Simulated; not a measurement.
# S8Rb2Bi4Mn2, BLYP: a self-consistent calculation at fixed positions

Program: an electronic-structure code (development build), plane waves with its own PAW datasets. The cell is a known structure type with other elements put in, at an estimated volume. It was generated, and needn't be a real material.

## Input

Lengths are in Å, energies in eV and positions fractional. Keys for the starting density, mixing and convergence are left out.

```yaml
crystal:
  lattice:
    - [4.08359964, 0.0, 0.0]
    - [2.04179982, -7.12449206, 0.0]
    - [0.0, 0.0, -14.60591099]
  atoms:
    - { symbol: S, position: [0.2542, 0.4916, 0.6383] }
    - { symbol: S, position: [0.7458, 0.5084, 0.1383] }
    - { symbol: Rb, position: [0.1073, 0.7854, 0.0] }
    - { symbol: Rb, position: [0.8927, 0.2146, 0.5] }
    - { symbol: S, position: [0.0059, 0.9882, 0.7649] }
    - { symbol: S, position: [0.9941, 0.0118, 0.2649] }
    - { symbol: S, position: [0.2576, 0.4848, 0.3566] }
    - { symbol: S, position: [0.7424, 0.5152, 0.8566] }
    - { symbol: Bi, position: [0.37843, 0.24314, 0.81339] }
    - { symbol: Bi, position: [0.62157, 0.75686, 0.31339] }
    - { symbol: Bi, position: [0.64671, 0.70658, 0.70381] }
    - { symbol: Bi, position: [0.35329, 0.29342, 0.20381] }
    - { symbol: S, position: [0.4147, 0.1706, 0.9883] }
    - { symbol: S, position: [0.5853, 0.8294, 0.4883] }
    - { symbol: Mn, position: [0.1556, 0.6888, 0.5101] }
    - { symbol: Mn, position: [0.8444, 0.3112, 0.0101] }
kpoints:
  mp_grid: { grid: [5, 3, 2], shift: [0.5, 0.5, 0.0] }
magnetization:
  spin_polarized: false
scf:
  occupations: { method: fermi_dirac }
  lower_state_search: "off"
hamiltonian:
  pseudopotentials: { kind: paw }
  xc: blyp
basis:
  ecutwfc: 420
```

## Result

- Free energy: -71330.7973 eV per cell, -4458.1748 eV per atom (its zero depends on the PAW datasets)
- Energy extrapolated to zero smearing: -71330.5284 eV per cell
- Valence electrons: 156
- k-points at the start of the run: 16
- Spin: not polarised

Electrons near each atom are the smooth valence density's integral over a sphere (radii in Å: S 1.32, Rb 1.40, Bi 1.40, Mn 1.40). The spheres may overlap, only waves up to 11 Å⁻¹ are summed, and the values aren't ionic charges.

| Atom | Electrons |
|---|---|
| S 1 | 5.37 |
| S 2 | 5.37 |
| Rb 3 | 7.45 |
| Rb 4 | 7.45 |
| S 5 | 5.25 |
| S 6 | 5.25 |
| S 7 | 5.32 |
| S 8 | 5.32 |
| Bi 9 | 12.68 |
| Bi 10 | 12.68 |
| Bi 11 | 12.69 |
| Bi 12 | 12.69 |
| S 13 | 5.46 |
| S 14 | 5.46 |
| Mn 15 | 14.50 |
| Mn 16 | 14.50 |

Long-wave Fourier components of the smooth valence density, as its integral over the cell times exp(-iG·r), in electrons:

| h k l | d, Å | Re | Im |
|---|---|---|---|
| 0 0 2 | 7.303 | -1.51 | 4.23 |
| 0 1 0 | 7.125 | -18.3 | 0.00 |
| 0 1 1 | 6.403 | -2.14 | -35.7 |
| 0 1 -1 | 6.403 | 2.14 | -35.7 |
| 0 1 2 | 5.100 | -3.40 | 7.79 |
| 0 1 -2 | 5.100 | -3.40 | -7.79 |
| 0 1 3 | 4.020 | 2.64 | 14.7 |
| 0 1 -3 | 4.020 | -2.64 | 14.7 |
| 1 0 0 | 3.926 | -3.67 | 0.00 |
| 1 1 0 | 3.926 | -3.67 | 0.00 |
| 1 0 1 | 3.791 | -0.76 | 8.70 |
| 1 0 -1 | 3.791 | 0.76 | 8.70 |
| 1 1 1 | 3.791 | 0.76 | -8.70 |
| 1 1 -1 | 3.791 | -0.76 | -8.70 |

This state isn't known to be the ground state.
